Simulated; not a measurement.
# NbBeF6, r2SCAN: a self-consistent calculation at fixed positions

Program: an electronic-structure code (development build), plane waves with its own PAW datasets. The cell is a known structure type with other elements put in, at an estimated volume. It was generated, and needn't be a real material.

## Input

Lengths are in Å, energies in eV and positions fractional. Keys for the starting density, mixing and convergence are left out.

```yaml
crystal:
  lattice:
    - [0.0, 5.430839, 0.0]
    - [5.430839, 0.0, 0.0]
    - [2.71542, 2.71542, -4.143071]
  atoms:
    - { symbol: Nb, position: [0.0, 0.0, 0.0] }
    - { symbol: Be, position: [0.5, 0.5, 0.0] }
    - { symbol: F, position: [0.244, 0.244, 0.0] }
    - { symbol: F, position: [0.244, 0.756, 0.0] }
    - { symbol: F, position: [0.756, 0.756, 0.0] }
    - { symbol: F, position: [0.756, 0.244, 0.0] }
    - { symbol: F, position: [0.216, 0.216, 0.568] }
    - { symbol: F, position: [0.784, 0.784, 0.432] }
kpoints:
  mp_grid: { grid: [4, 4, 4], shift: [0.0, 0.0, 0.5] }
magnetization:
  spin_polarized: true
  magnetic_field: -335.12
scf:
  occupations: { method: fermi_dirac }
hamiltonian:
  pseudopotentials: { kind: paw }
  xc: r2scan
basis:
  ecutwfc: 500
```

## Result

- Free energy: -9520.1281 eV per cell, -1190.0160 eV per atom (its zero depends on the PAW datasets)
- Energy extrapolated to zero smearing: -9520.1207 eV per cell
- Valence electrons: 57
- k-points at the start of the run: 32 (the crystal's symmetry wasn't imposed)
- Spin: collinear
- Total spin moment of the cell: about -1.0 μB

Electrons near each atom are the smooth valence density's integral over a sphere (radii in Å: Nb 1.40, Be 1.31, F 0.96). The spheres may overlap, only waves up to 11 Å⁻¹ are summed, and the values aren't ionic charges. The spin moments are the program's own, from other spheres that don't overlap.

| Atom | Electrons | Spin moment, μB |
|---|---|---|
| Nb 1 | 13.25 | -0.39 |
| Be 2 | 1.28 | 0.00 |
| F 3 | 6.82 | -0.03 |
| F 4 | 6.82 | -0.03 |
| F 5 | 6.82 | -0.03 |
| F 6 | 6.82 | -0.03 |
| F 7 | 6.84 | 0.01 |
| F 8 | 6.84 | 0.01 |

Long-wave Fourier components of the smooth valence density, as its integral over the cell times exp(-iG·r), in electrons:

| h k l | d, Å | Re | Im |
|---|---|---|---|
| 0 1 1 | 4.542 | 12.1 | 0.00 |
| 1 0 1 | 4.542 | 12.1 | 0.00 |
| 0 1 0 | 4.542 | 12.1 | 0.00 |
| 1 0 0 | 4.542 | 12.1 | 0.00 |
| 0 0 1 | 4.143 | 22.9 | 0.00 |
| 1 -1 0 | 3.840 | 20.8 | 0.00 |
| 1 1 1 | 3.840 | 20.8 | 0.00 |
| 1 1 2 | 2.816 | -3.21 | 0.00 |
| 1 -1 1 | 2.816 | -3.21 | 0.00 |
| 1 -1 -1 | 2.816 | -3.21 | 0.00 |
| 1 1 0 | 2.816 | -3.21 | 0.00 |
| 0 2 1 | 2.715 | -4.29 | 0.00 |
| 2 0 1 | 2.715 | -4.29 | 0.00 |
| 0 1 2 | 2.462 | 0.18 | 0.00 |

This state isn't known to be the ground state.
